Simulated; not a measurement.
# Ru3U, PBE: a self-consistent calculation at fixed positions

Program: an electronic-structure code (development build), plane waves with its own PAW datasets. The cell matches entry 1538274 of the Crystallography Open Database, at 1.032 times its volume per atom.

## Input

Lengths are in Å, energies in eV and positions fractional. Keys for the starting density, mixing and convergence are left out.

```yaml
crystal:
  lattice:
    - [4.02991, 0.0, 0.0]
    - [0.0, 4.02991, 0.0]
    - [0.0, 0.0, 4.02991]
  atoms:
    - { symbol: Ru, position: [0.0, 0.5, 0.5] }
    - { symbol: Ru, position: [0.5, 0.0, 0.5] }
    - { symbol: Ru, position: [0.5, 0.5, 0.0] }
    - { symbol: U, position: [0.0, 0.0, 0.0] }
kpoints:
  mp_grid: { grid: [5, 5, 5], shift: [0.0, 0.0, 0.0] }
magnetization:
  spin_polarized: false
scf:
  occupations: { method: fermi_dirac }
  lower_state_search: "off"
hamiltonian:
  pseudopotentials: { kind: paw }
  xc: pbe
basis:
  ecutwfc: 420
```

## Result

- Free energy: -31727.8675 eV per cell, -7931.9669 eV per atom (its zero depends on the PAW datasets)
- Energy extrapolated to zero smearing: -31727.8070 eV per cell
- Valence electrons: 62
- k-points at the start of the run: 10
- Spin: not polarised

Electrons near each atom are the smooth valence density's integral over a sphere (radii in Å: Ru 1.40, U 1.40). The spheres may overlap, only waves up to 11 Å⁻¹ are summed, and the values aren't ionic charges.

| Atom | Electrons |
|---|---|
| Ru 1 | 15.28 |
| Ru 2 | 15.28 |
| Ru 3 | 15.28 |
| U 4 | 11.22 |

Long-wave Fourier components of the smooth valence density, as the integral over the cell of the density times exp(-iG·r), in electrons:

| h k l | d, Å | Re | Im |
|---|---|---|---|
| 0 0 1 | 4.030 | -3.85 | 0.00 |
| 0 1 0 | 4.030 | -3.85 | 0.00 |
| 1 0 0 | 4.030 | -3.85 | 0.00 |
| 0 1 1 | 2.850 | -4.26 | 0.00 |
| 0 1 -1 | 2.850 | -4.26 | 0.00 |
| 1 0 1 | 2.850 | -4.26 | 0.00 |
| 1 0 -1 | 2.850 | -4.26 | 0.00 |
| 1 1 0 | 2.850 | -4.26 | 0.00 |
| 1 -1 0 | 2.850 | -4.26 | 0.00 |
| 1 1 1 | 2.327 | 24.7 | 0.00 |
| 1 1 -1 | 2.327 | 24.7 | 0.00 |
| 1 -1 1 | 2.327 | 24.7 | 0.00 |
| 1 -1 -1 | 2.327 | 24.7 | 0.00 |
| 0 0 2 | 2.015 | 19.4 | 0.00 |

This state isn't known to be the ground state.
